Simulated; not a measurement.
# Au2S2Fe2O2, PBE: a self-consistent calculation at fixed positions

Program: an electronic-structure code (development build), plane waves with its own PAW datasets. The cell is a known structure type with other elements put in, then strained and with its atoms displaced. It was generated, and needn't be a real material.

## Input

Lengths are in Å, energies in eV and positions fractional. Keys for the starting density, mixing and convergence are left out.

```yaml
crystal:
  lattice:
    - [3.849904, 0.017077, 0.096497]
    - [0.017077, 4.033193, 0.041298]
    - [0.218273, 0.093415, 8.836289]
  atoms:
    - { symbol: Au, position: [0.798348, 0.265655, 0.490236] }
    - { symbol: Au, position: [0.245656, 0.732842, 0.491652] }
    - { symbol: S, position: [0.242519, 0.218273, 0.340139] }
    - { symbol: S, position: [0.732805, 0.717048, 0.651836] }
    - { symbol: Fe, position: [0.24724, 0.767037, 0.996417], spin: 4, spin_axis: [0.02469, 0.01057, 0.99964] }
    - { symbol: Fe, position: [0.73611, 0.259524, 0.003007], spin: -4, spin_axis: [0.02469, 0.01057, 0.99964] }
    - { symbol: O, position: [0.247457, 0.239324, 0.9319] }
    - { symbol: O, position: [0.759369, 0.76608, 0.063486] }
kpoints:
  mp_grid: { grid: [5, 5, 2], shift: [0.5, 0.5, 0.0] }
magnetization:
  noncollinear: true
  spin_orbit: false
scf:
  occupations: { method: fermi_dirac }
hamiltonian:
  pseudopotentials: { kind: paw }
  xc: pbe
basis:
  ecutwfc: 420
```

## Result

- Free energy: -38193.2045 eV per cell, -4774.1506 eV per atom (its zero depends on the PAW datasets)
- Energy extrapolated to zero smearing: -38193.1009 eV per cell
- Valence electrons: 94
- k-points at the start of the run: 26
- Spin: spinor wavefunctions
- Total spin moment of the cell: about (0.2, 0.1, 8.3) μB

Electrons near each atom are the smooth valence density's integral over a sphere (radii in Å: Au 1.40, S 1.32, Fe 1.40, O 0.95). The spheres may overlap, only waves up to 11 Å⁻¹ are summed, and the values aren't ionic charges. The spin moments are the program's own, under a smooth weight round each atom that overlaps its neighbours', so an atom can show some of a neighbour's spin and they needn't add up to the total.

| Atom | Electrons | Spin moment (x, y, z), μB |
|---|---|---|
| Au 1 | 18.33 | 0.00, 0.00, 0.02 |
| Au 2 | 18.23 | 0.00, 0.00, 0.02 |
| S 3 | 5.71 | 0.00, 0.00, 0.03 |
| S 4 | 5.49 | 0.00, 0.00, 0.04 |
| Fe 5 | 15.53 | 0.09, 0.04, 3.50 |
| Fe 6 | 15.44 | 0.09, 0.04, 3.50 |
| O 7 | 5.65 | 0.02, 0.01, 0.77 |
| O 8 | 5.66 | 0.02, 0.01, 0.77 |

Long-wave Fourier components of the smooth valence density, as its integral over the cell times exp(-iG·r), in electrons:

| h k l | d, Å | Re | Im |
|---|---|---|---|
| 0 0 1 | 8.827 | -0.64 | -1.96 |
| 0 0 2 | 4.413 | 60.2 | 3.54 |
| 0 1 0 | 4.032 | -1.50 | -0.06 |
| 1 0 0 | 3.846 | 3.84 | -0.72 |
| 0 1 1 | 3.696 | 2.00 | -1.18 |
| 0 1 -1 | 3.640 | 6.29 | 0.83 |
| 1 0 1 | 3.592 | -5.71 | -0.24 |
| 1 0 -1 | 3.464 | -3.90 | 1.19 |
| 0 1 2 | 3.008 | 9.15 | 1.03 |
| 1 0 2 | 2.974 | 15.2 | 0.55 |
| 0 1 -2 | 2.947 | -11.6 | -0.21 |
| 0 0 3 | 2.942 | 7.43 | -3.32 |
| 1 0 -2 | 2.831 | -8.18 | -0.85 |
| 1 1 0 | 2.794 | 29.6 | -4.45 |

This state isn't known to be the ground state.
